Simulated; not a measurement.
# Cr2O6Cs2, PBEsol +U: a self-consistent calculation at fixed positions

Program: an electronic-structure code (development build), plane waves with its own PAW datasets. The cell is a known structure type with other elements put in, at an estimated volume. It was generated, and needn't be a real material.

## Input

Lengths are in Å, energies in eV and positions fractional. Keys for the starting density, mixing and convergence are left out.

```yaml
crystal:
  lattice:
    - [0.0, 3.72580433, 3.72580433]
    - [3.72580433, 0.0, 3.72580433]
    - [3.72580433, 3.72580433, 0.0]
  atoms:
    - { symbol: Cr, position: [0.0, 0.0, 0.0], spin: 1.0 }
    - { symbol: Cr, position: [0.5, 0.5, 0.5], spin: 1.0 }
    - { symbol: O, position: [0.75, 0.25, 0.25] }
    - { symbol: O, position: [0.25, 0.75, 0.75] }
    - { symbol: O, position: [0.25, 0.75, 0.25] }
    - { symbol: O, position: [0.75, 0.25, 0.75] }
    - { symbol: O, position: [0.25, 0.25, 0.75] }
    - { symbol: O, position: [0.75, 0.75, 0.25] }
    - { symbol: Cs, position: [0.25, 0.25, 0.25] }
    - { symbol: Cs, position: [0.75, 0.75, 0.75] }
kpoints:
  mp_grid: { grid: [4, 4, 4], shift: [0.0, 0.0, 0.0] }
magnetization:
  spin_polarized: true
scf:
  occupations: { method: gaussian, width: 0.0461 }
hamiltonian:
  pseudopotentials: { kind: paw }
  xc: pbesol
  hubbard:
    projectors: all-electron-ortho-atomic
    sites: [{ species: Cr, l: d, u_eff: 5.52 }]
basis:
  ecutwfc: 420
```

## Result

- Free energy: -21221.7097 eV per cell, -2122.1710 eV per atom (its zero depends on the PAW datasets)
- Energy extrapolated to zero smearing: -21221.7069 eV per cell
- Valence electrons: 82
- k-points at the start of the run: 8
- Spin: collinear
- Total spin moment of the cell: about 2.0 μB

Electrons near each atom are the smooth valence density's integral over a sphere (radii in Å: Cr 1.40, O 0.95, Cs 1.40). The spheres may overlap, only waves up to 11 Å⁻¹ are summed, and the values aren't ionic charges. The spin moments are the program's own, from other spheres that don't overlap.

| Atom | Electrons | Spin moment, μB |
|---|---|---|
| Cr 1 | 15.25 | 1.94 |
| Cr 2 | 15.25 | 1.94 |
| O 3 | 5.73 | -0.35 |
| O 4 | 5.73 | -0.35 |
| O 5 | 5.73 | -0.35 |
| O 6 | 5.73 | -0.35 |
| O 7 | 5.73 | -0.35 |
| O 8 | 5.73 | -0.35 |
| Cs 9 | 6.92 | -0.26 |
| Cs 10 | 6.92 | -0.26 |

Long-wave Fourier components of the smooth valence density, as its integral over the cell times exp(-iG·r), in electrons:

| h k l | d, Å | Re | Im |
|---|---|---|---|
| 0 1 1 | 3.726 | 22.0 | 0.00 |
| 1 0 1 | 3.726 | 22.0 | 0.00 |
| 1 1 0 | 3.726 | 22.0 | 0.00 |
| 0 1 -1 | 2.635 | 13.0 | 0.00 |
| 1 0 -1 | 2.635 | 13.0 | 0.00 |
| 1 1 2 | 2.635 | 13.0 | 0.00 |
| 1 2 1 | 2.635 | 13.0 | 0.00 |
| 1 -1 0 | 2.635 | 13.0 | 0.00 |
| 2 1 1 | 2.635 | 13.0 | 0.00 |
| 0 0 2 | 2.151 | -7.68 | 0.00 |
| 0 2 0 | 2.151 | -7.68 | 0.00 |
| 2 0 0 | 2.151 | -7.68 | 0.00 |
| 2 2 2 | 2.151 | -7.68 | 0.00 |
| 0 2 2 | 1.863 | 28.9 | 0.00 |

This state isn't known to be the ground state.
